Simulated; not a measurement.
# N8, r2SCAN: a self-consistent calculation at fixed positions

Program: an electronic-structure code (development build), plane waves with its own PAW datasets. The cell is strained, with displaced atoms. It was generated, and needn't be a real material.

## Input

Lengths are in Å, energies in eV and positions fractional. Keys for the starting density, mixing and convergence are left out.

```yaml
crystal:
  lattice:
    - [5.75448818, 0.04073885, -0.00704236]
    - [0.04073885, 5.70511229, 0.03235884]
    - [-0.00704236, 0.03235884, 5.6778778]
  atoms:
    - { symbol: "N", position: [0.04849871, 0.05686703, 0.06358884] }
    - { symbol: "N", position: [0.42662938, 0.95568883, 0.56665958] }
    - { symbol: "N", position: [0.55974866, 0.43762572, 0.96407871] }
    - { symbol: "N", position: [0.94674623, 0.550792, 0.4332353] }
    - { symbol: "N", position: [0.96467811, 0.92445988, 0.94288469] }
    - { symbol: "N", position: [0.56085366, 0.05313943, 0.44681579] }
    - { symbol: "N", position: [0.43540306, 0.56155877, 0.06449322] }
    - { symbol: "N", position: [0.03509181, 0.44728868, 0.56026934] }
kpoints:
  mp_grid: { grid: [3, 3, 3], shift: [0.5, 0.0, 0.5] }
magnetization:
  spin_polarized: false
scf:
  occupations: { method: fermi_dirac }
  lower_state_search: "off"
hamiltonian:
  pseudopotentials: { kind: paw }
  xc: r2scan
total_charge: -2
basis:
  ecutwfc: 500
```

## Result

- Free energy: -3074.2875 eV per cell, -384.2859 eV per atom (its zero depends on the PAW datasets)
- Energy extrapolated to zero smearing: -3074.1539 eV per cell
- Valence electrons: 42
- k-points at the start of the run: 14
- Spin: not polarised

Electrons near each atom are the smooth valence density's integral over a sphere (radii in Å: N 1.02). The spheres may overlap, only waves up to 11 Å⁻¹ are summed, and the values aren't ionic charges.

| Atom | Electrons |
|---|---|
| N 1 | 5.49 |
| N 2 | 5.39 |
| N 3 | 5.44 |
| N 4 | 5.79 |
| N 5 | 5.49 |
| N 6 | 5.39 |
| N 7 | 5.44 |
| N 8 | 5.79 |

Long-wave Fourier components of the smooth valence density, as its integral over the cell times exp(-iG·r), in electrons:

| h k l | d, Å | Re | Im |
|---|---|---|---|
| 1 0 0 | 5.754 | 0.71 | -0.32 |
| 0 1 0 | 5.704 | 0.07 | 0.17 |
| 0 0 1 | 5.678 | 0.34 | -0.75 |
| 1 1 0 | 4.080 | 0.32 | -0.32 |
| 0 1 1 | 4.047 | -0.63 | 1.50 |
| 1 0 -1 | 4.047 | -0.45 | -0.64 |
| 1 0 1 | 4.036 | 0.28 | -0.28 |
| 1 -1 0 | 4.022 | -1.00 | -1.58 |
| 0 1 -1 | 4.001 | -0.35 | -0.28 |
| 1 1 1 | 3.323 | 23.2 | -0.15 |
| 1 1 -1 | 3.304 | 22.7 | 1.41 |
| 1 -1 -1 | 3.298 | 22.1 | 0.71 |
| 1 -1 1 | 3.267 | 23.4 | -0.89 |
| 2 0 0 | 2.877 | 19.3 | 0.62 |

This state isn't known to be the ground state.
